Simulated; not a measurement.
# Cd3Dy, r2SCAN: a self-consistent calculation at fixed positions

Program: an electronic-structure code (development build), plane waves with its own PAW datasets. The cell is a known structure type with other elements put in, at an estimated volume. It was generated, and needn't be a real material.

## Input

Lengths are in Å, energies in eV and positions fractional. Keys for the starting density, mixing and convergence are left out.

```yaml
crystal:
  lattice:
    - [4.584895, 0.0, 0.0]
    - [0.0, 4.584895, 0.0]
    - [0.0, 0.0, 4.472638]
  atoms:
    - { symbol: Cd, position: [0.0, 0.5, 0.5] }
    - { symbol: Cd, position: [0.5, 0.0, 0.5] }
    - { symbol: Cd, position: [0.5, 0.5, 0.0] }
    - { symbol: Dy, position: [0.0, 0.0, 0.0] }
kpoints:
  mp_grid: { grid: [4, 4, 4], shift: [0.5, 0.5, 0.0] }
magnetization:
  spin_polarized: false
scf:
  occupations: { method: fermi_dirac }
  lower_state_search: standard
hamiltonian:
  pseudopotentials: { kind: paw }
  xc: r2scan
basis:
  ecutwfc: 500
```

## Result

- Free energy: -35419.0437 eV per cell, -8854.7609 eV per atom (its zero depends on the PAW datasets)
- Energy extrapolated to zero smearing: -35418.8483 eV per cell
- Valence electrons: 80
- k-points at the start of the run: 32 (the crystal's symmetry wasn't imposed)
- Spin: not polarised

Electrons near each atom are the smooth valence density's integral over a sphere (radii in Å: Cd 1.40, Dy 1.40). The spheres may overlap, only waves up to 11 Å⁻¹ are summed, and the values aren't ionic charges.

| Atom | Electrons |
|---|---|
| Cd 1 | 18.78 |
| Cd 2 | 18.78 |
| Cd 3 | 18.78 |
| Dy 4 | 17.81 |

Long-wave Fourier components of the smooth valence density, as its integral over the cell times exp(-iG·r), in electrons:

| h k l | d, Å | Re | Im |
|---|---|---|---|
| 0 1 0 | 4.585 | -0.74 | 0.00 |
| 1 0 0 | 4.585 | -0.74 | 0.00 |
| 0 0 1 | 4.473 | -0.76 | 0.00 |
| 1 1 0 | 3.242 | -0.91 | 0.00 |
| 1 -1 0 | 3.242 | -0.90 | 0.00 |
| 0 1 1 | 3.202 | -0.91 | 0.00 |
| 0 1 -1 | 3.202 | -0.91 | 0.00 |
| 1 0 1 | 3.202 | -0.91 | 0.00 |
| 1 0 -1 | 3.202 | -0.91 | 0.00 |
| 1 1 1 | 2.625 | 47.8 | 0.00 |
| 1 1 -1 | 2.625 | 47.8 | 0.00 |
| 1 -1 1 | 2.625 | 47.8 | 0.00 |
| 1 -1 -1 | 2.625 | 47.8 | 0.00 |
| 0 2 0 | 2.292 | 42.3 | 0.00 |

This state isn't known to be the ground state.
